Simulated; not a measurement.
# Co2F6K2, PBE +U: a self-consistent calculation at fixed positions

Program: an electronic-structure code (development build), plane waves with its own PAW datasets. The cell is a known structure type with other elements put in, at an estimated volume. It was generated, and needn't be a real material.

## Input

Lengths are in Å, energies in eV and positions fractional. Keys for the starting density, mixing and convergence are left out.

```yaml
crystal:
  lattice:
    - [0.0, 4.06343579, 4.06343579]
    - [4.06343579, 0.0, 4.06343579]
    - [4.06343579, 4.06343579, 0.0]
  atoms:
    - { symbol: Co, position: [0.0, 0.0, 0.0], spin: 3.0 }
    - { symbol: Co, position: [0.5, 0.5, 0.5], spin: -3.0 }
    - { symbol: F, position: [0.75, 0.25, 0.25] }
    - { symbol: F, position: [0.25, 0.75, 0.75] }
    - { symbol: F, position: [0.25, 0.75, 0.25] }
    - { symbol: F, position: [0.75, 0.25, 0.75] }
    - { symbol: F, position: [0.25, 0.25, 0.75] }
    - { symbol: F, position: [0.75, 0.75, 0.25] }
    - { symbol: K, position: [0.25, 0.25, 0.25] }
    - { symbol: K, position: [0.75, 0.75, 0.75] }
kpoints:
  mp_grid: { grid: [4, 4, 4], shift: [0.0, 0.0, 0.0] }
magnetization:
  spin_polarized: true
scf:
  occupations: { method: fermi_dirac, width: 0.0112 }
hamiltonian:
  pseudopotentials: { kind: paw }
  xc: pbe
  hubbard:
    sites: [{ species: Co, l: d, u_eff: 1.46 }]
    projectors: all-electron-ortho-atomic
basis:
  ecutwfc: 420
```

## Result

- Free energy: -18182.9134 eV per cell, -1818.2913 eV per atom (its zero depends on the PAW datasets)
- Energy extrapolated to zero smearing: -18182.9134 eV per cell
- Valence electrons: 94
- k-points at the start of the run: 36 (the crystal's symmetry wasn't imposed)
- Spin: collinear
- Total spin moment of the cell: about 0.0 μB

Electrons near each atom are the smooth valence density's integral over a sphere (radii in Å: Co 1.39, F 0.96, K 1.40). The spheres may overlap, only waves up to 11 Å⁻¹ are summed, and the values aren't ionic charges. The spin moments are the program's own, from other spheres that don't overlap.

| Atom | Electrons | Spin moment, μB |
|---|---|---|
| Co 1 | 16.51 | 2.53 |
| Co 2 | 16.51 | -2.53 |
| F 3 | 6.73 | 0.00 |
| F 4 | 6.73 | 0.00 |
| F 5 | 6.73 | 0.00 |
| F 6 | 6.73 | 0.00 |
| F 7 | 6.73 | 0.00 |
| F 8 | 6.73 | 0.00 |
| K 9 | 7.86 | 0.00 |
| K 10 | 7.86 | 0.00 |

Long-wave Fourier components of the smooth valence density, as its integral over the cell times exp(-iG·r), in electrons:

| h k l | d, Å | Re | Im |
|---|---|---|---|
| 0 0 1 | 4.692 | 0.02 | 0.00 |
| 0 1 0 | 4.692 | -0.02 | 0.00 |
| 0 1 1 | 4.063 | 27.7 | 0.00 |
| 1 0 1 | 4.063 | 27.7 | 0.00 |
| 1 1 0 | 4.063 | 27.7 | 0.00 |
| 1 2 1 | 2.873 | 23.2 | 0.00 |
| 2 1 1 | 2.873 | 23.2 | 0.00 |
| 0 1 -1 | 2.873 | 23.3 | 0.00 |
| 1 0 -1 | 2.873 | 23.2 | 0.00 |
| 1 1 2 | 2.873 | 23.2 | 0.00 |
| 1 -1 0 | 2.873 | 23.2 | 0.00 |
| 0 1 2 | 2.450 | 0.08 | 0.00 |
| 0 2 1 | 2.450 | -0.08 | 0.00 |
| 1 0 2 | 2.450 | 0.04 | 0.00 |

This state isn't known to be the ground state.
